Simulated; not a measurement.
# Rh2Pt4, PBE: a self-consistent calculation at fixed positions

Program: an electronic-structure code (development build), plane waves with its own PAW datasets. The cell is a known structure type with other elements put in, at an estimated volume. It was generated, and needn't be a real material.

## Input

Lengths are in Å, energies in eV and positions fractional. Keys for the starting density, mixing and convergence are left out.

```yaml
crystal:
  lattice:
    - [5.200993, 0.0, 0.0]
    - [0.0, 5.200993, 0.0]
    - [0.0, 0.0, 3.646502]
  atoms:
    - { symbol: Rh, position: [0.0, 0.0, 0.0] }
    - { symbol: Rh, position: [0.5, 0.5, 0.5] }
    - { symbol: Pt, position: [0.3077, 0.3077, 0.0] }
    - { symbol: Pt, position: [0.1923, 0.8077, 0.5] }
    - { symbol: Pt, position: [0.6923, 0.6923, 0.0] }
    - { symbol: Pt, position: [0.8077, 0.1923, 0.5] }
kpoints:
  mp_grid: { grid: [4, 4, 5], shift: [0.0, 0.0, 0.0] }
magnetization:
  spin_polarized: false
scf:
  occupations: { method: fermi_dirac }
  lower_state_search: "off"
hamiltonian:
  pseudopotentials: { kind: paw }
  xc: pbe
basis:
  ecutwfc: 420
```

## Result

- Free energy: -62887.4781 eV per cell, -10481.2463 eV per atom (its zero depends on the PAW datasets)
- Energy extrapolated to zero smearing: -62887.3405 eV per cell
- Valence electrons: 106
- k-points at the start of the run: 18
- Spin: not polarised

Electrons near each atom are the smooth valence density's integral over a sphere (radii in Å: Rh 1.40, Pt 1.40). The spheres may overlap, only waves up to 11 Å⁻¹ are summed, and the values aren't ionic charges.

| Atom | Electrons |
|---|---|
| Rh 1 | 17.63 |
| Rh 2 | 17.63 |
| Pt 3 | 17.39 |
| Pt 4 | 17.39 |
| Pt 5 | 17.39 |
| Pt 6 | 17.39 |

Long-wave Fourier components of the smooth valence density, as its integral over the cell times exp(-iG·r), in electrons:

| h k l | d, Å | Re | Im |
|---|---|---|---|
| 1 1 0 | 3.678 | 30.8 | 0.00 |
| 1 -1 0 | 3.678 | 30.8 | 0.00 |
| 0 1 1 | 2.986 | 5.87 | 0.00 |
| 0 1 -1 | 2.986 | 5.87 | 0.00 |
| 1 0 1 | 2.986 | 5.87 | 0.00 |
| 1 0 -1 | 2.986 | 5.87 | 0.00 |
| 0 2 0 | 2.600 | -9.15 | 0.00 |
| 2 0 0 | 2.600 | -9.15 | 0.00 |
| 1 1 1 | 2.589 | -32.5 | 0.00 |
| 1 1 -1 | 2.589 | -32.5 | 0.00 |
| 1 -1 1 | 2.589 | 32.5 | 0.00 |
| 1 -1 -1 | 2.589 | 32.5 | 0.00 |
| 1 2 0 | 2.326 | 20.2 | 0.00 |
| 1 -2 0 | 2.326 | -20.2 | 0.00 |

This state isn't known to be the ground state.
